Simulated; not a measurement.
# GeAlH6, a composed functional: a self-consistent calculation at fixed positions

Program: an electronic-structure code (development build), plane waves with its own PAW datasets. The cell is a crystal's, with a point defect. It was generated, and needn't be a real material.

## Input

Lengths are in Å, energies in eV and positions fractional. Keys for the starting density, mixing and convergence are left out.

```yaml
crystal:
  lattice:
    - [2.243646, 3.997443, 0.112384]
    - [-2.254035, 4.003441, -0.017192]
    - [0.118049, -2.61836, 3.95545]
  atoms:
    - { symbol: Ge, position: [0.988645, 0.999917, 0.986182] }
    - { symbol: Al, position: [0.506173, 0.499738, 0.511103] }
    - { symbol: H, position: [0.881497, 0.614081, 0.743503] }
    - { symbol: H, position: [0.259185, 0.8829, 0.740867] }
    - { symbol: H, position: [0.620161, 0.261292, 0.757663] }
    - { symbol: H, position: [0.110875, 0.379127, 0.248317] }
    - { symbol: H, position: [0.745965, 0.121035, 0.24684] }
    - { symbol: H, position: [0.373992, 0.755338, 0.255022] }
kpoints:
  mp_grid: { grid: [5, 5, 5], shift: [0.0, 0.0, 0.5] }
magnetization:
  spin_polarized: false
scf:
  occupations: { method: fermi_dirac, width: 0.0618 }
  lower_state_search: "off"
hamiltonian:
  pseudopotentials: { kind: paw }
  xc: { exchange: pbe, correlation: pbe }
total_charge: 1
basis:
  ecutwfc: 420
```

## Result

- Free energy: -4929.2544 eV per cell, -616.1568 eV per atom (its zero depends on the PAW datasets)
- Energy extrapolated to zero smearing: -4929.2502 eV per cell
- Valence electrons: 22
- k-points at the start of the run: 63
- Spin: not polarised

Electrons near each atom are the smooth valence density's integral over a sphere (radii in Å: Ge 1.40, Al 1.40, H 0.66). The spheres may overlap, only waves up to 11 Å⁻¹ are summed, and the values aren't ionic charges.

| Atom | Electrons |
|---|---|
| Ge 1 | 12.85 |
| Al 2 | 2.20 |
| H 3 | 0.67 |
| H 4 | 0.70 |
| H 5 | 0.69 |
| H 6 | 0.65 |
| H 7 | 0.70 |
| H 8 | 0.65 |

Long-wave Fourier components of the smooth valence density, as its integral over the cell times exp(-iG·r), in electrons:

| h k l | d, Å | Re | Im |
|---|---|---|---|
| 0 0 1 | 3.981 | 9.79 | 0.98 |
| 1 0 0 | 3.787 | 9.71 | 0.79 |
| 1 1 -1 | 3.765 | 9.69 | -0.09 |
| 0 1 0 | 3.685 | 9.66 | -0.02 |
| 1 1 0 | 3.361 | 11.3 | 0.55 |
| 0 1 -1 | 3.338 | 11.2 | -0.87 |
| 1 0 -1 | 3.183 | 10.9 | 0.01 |
| 1 0 1 | 2.447 | 7.96 | 1.31 |
| 1 1 -2 | 2.365 | 7.81 | -0.80 |
| 0 1 1 | 2.333 | 7.66 | 0.53 |
| 1 2 -1 | 2.297 | 6.42 | -0.14 |
| 2 1 -1 | 2.289 | 6.73 | 0.50 |
| 1 -1 0 | 2.246 | 6.30 | 0.51 |
| 0 1 -2 | 2.076 | 7.40 | -1.24 |

This state isn't known to be the ground state.
